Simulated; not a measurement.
# PbVO3, PBEsol with spin-orbit coupling: a self-consistent calculation at fixed positions

Program: an electronic-structure code (development build), plane waves with its own PAW datasets. The cell matches entry 4004041 of the Crystallography Open Database, at 1.037 times its volume per atom.

## Input

Lengths are in Å, energies in eV and positions fractional. Keys for the starting density, mixing and convergence are left out.

```yaml
crystal:
  lattice:
    - [3.84911639, 0.0, 0.0]
    - [0.0, 3.84911639, 0.0]
    - [0.0, 0.0, 4.70591719]
  atoms:
    - { symbol: Pb, position: [0.0, 0.0, 0.0] }
    - { symbol: V, position: [0.5, 0.5, 0.5677], spin: 2, spin_axis: [1.0, 0.0, 0.0] }
    - { symbol: O, position: [0.5, 0.5, 0.2087] }
    - { symbol: O, position: [0.5, 0.0, 0.6919] }
    - { symbol: O, position: [0.0, 0.5, 0.6919] }
kpoints:
  mp_grid: { grid: [5, 5, 4], shift: [0.0, 0.0, 0.0] }
magnetization:
  noncollinear: true
  spin_orbit: true
scf:
  occupations: { method: fermi_dirac }
hamiltonian:
  pseudopotentials: { kind: paw_fr }
  xc: pbesol
basis:
  ecutwfc: 420
```

## Result

- Free energy: -16362.1688 eV per cell, -3272.4338 eV per atom (its zero depends on the PAW datasets)
- Energy extrapolated to zero smearing: -16362.1410 eV per cell
- Valence electrons: 45
- k-points at the start of the run: 45
- Spin: spinor wavefunctions
- Total spin moment of the cell: about (1.0, 0.0, 0.0) μB

Electrons near each atom are the smooth valence density's integral over a sphere (radii in Å: Pb 1.40, V 1.40, O 0.95). The spheres may overlap, only waves up to 11 Å⁻¹ are summed, and the values aren't ionic charges. The spin moments are the program's own, under a smooth weight round each atom that overlaps its neighbours', so an atom can show some of a neighbour's spin and they needn't add up to the total.

| Atom | Electrons | Spin moment (x, y, z), μB |
|---|---|---|
| Pb 1 | 11.92 | 0.01, 0.00, 0.00 |
| V 2 | 13.22 | 0.88, 0.00, 0.00 |
| O 3 | 5.63 | 0.02, 0.00, 0.00 |
| O 4 | 5.65 | 0.09, 0.00, 0.00 |
| O 5 | 5.65 | 0.09, 0.00, 0.00 |

Long-wave Fourier components of the smooth valence density, as its integral over the cell times exp(-iG·r), in electrons:

| h k l | d, Å | Re | Im |
|---|---|---|---|
| 0 0 1 | 4.706 | -1.58 | 9.10 |
| 0 1 0 | 3.849 | -5.27 | 0.00 |
| 1 0 0 | 3.849 | -5.27 | 0.00 |
| 0 1 1 | 2.979 | 13.7 | 0.90 |
| 0 1 -1 | 2.979 | 13.7 | -0.90 |
| 1 0 1 | 2.979 | 13.7 | 0.90 |
| 1 0 -1 | 2.979 | 13.7 | -0.90 |
| 1 1 0 | 2.722 | 10.1 | 0.00 |
| 1 -1 0 | 2.722 | 10.1 | 0.00 |
| 1 1 1 | 2.356 | 2.94 | -7.66 |
| 1 1 -1 | 2.356 | 2.94 | 7.66 |
| 1 -1 1 | 2.356 | 2.94 | -7.66 |
| 1 -1 -1 | 2.356 | 2.94 | 7.66 |
| 0 0 2 | 2.353 | 1.40 | -11.9 |

This state isn't known to be the ground state.
